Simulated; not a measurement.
# MgORe, B3LYP: a self-consistent calculation at fixed positions

Program: an electronic-structure code (development build), plane waves with its own PAW datasets. The system is an isolated atom, molecule or cluster in a periodic box.

## Input

Lengths are in Å, energies in eV and positions fractional. Keys for the starting density, mixing and convergence are left out.

```yaml
crystal:
  lattice:
    - [18.977359, 0.0, 0.0]
    - [0.0, 18.977359, 0.0]
    - [0.0, 0.0, 18.977359]
  atoms:
    - { symbol: Mg, position: [0.5, 0.5, 0.5] }
    - { symbol: O, position: [0.395097898, 0.5, 0.5] }
    - { symbol: Re, position: [0.296306598, 0.5, 0.5] }
kpoints:
  mp_grid: { grid: [1, 1, 1], shift: [0, 0, 0] }
magnetization:
  spin_polarized: false
scf:
  occupations: { method: fermi_dirac }
hamiltonian:
  pseudopotentials: { kind: paw }
  xc: b3lyp
basis:
  ecutwfc: 420
```

## Result

- Free energy: -13368.4524 eV per cell, -4456.1508 eV per atom (its zero depends on the PAW datasets)
- Valence electrons: 31
- k-points at the start of the run: 1
- Spin: not polarised

Electrons near each atom are the smooth valence density's integral over a sphere (radii in Å: Mg 1.40, O 0.95, Re 1.40). The spheres may overlap, only waves up to 11 Å⁻¹ are summed, and the values aren't ionic charges.

| Atom | Electrons |
|---|---|
| Mg 1 | 8.84 |
| O 2 | 5.63 |
| Re 3 | 13.25 |

Long-wave Fourier components of the smooth valence density, as its integral over the cell times exp(-iG·r), in electrons:

| h k l | d, Å | Re | Im |
|---|---|---|---|
| 0 0 1 | 18.977 | -30.5 | 0.00 |
| 0 1 0 | 18.977 | -30.5 | 0.00 |
| 1 0 0 | 18.977 | -18.8 | -17.9 |
| 0 1 1 | 13.419 | 30.0 | 0.00 |
| 0 1 -1 | 13.419 | 30.0 | 0.00 |
| 1 0 1 | 13.419 | 18.5 | 17.6 |
| 1 0 -1 | 13.419 | 18.5 | 17.6 |
| 1 1 0 | 13.419 | 18.5 | 17.6 |
| 1 -1 0 | 13.419 | 18.5 | 17.6 |
| 1 1 1 | 10.957 | -18.3 | -17.2 |
| 1 1 -1 | 10.957 | -18.3 | -17.2 |
| 1 -1 1 | 10.957 | -18.3 | -17.2 |
| 1 -1 -1 | 10.957 | -18.3 | -17.2 |
| 0 0 2 | 9.489 | 29.1 | 0.00 |

This state isn't known to be the ground state.
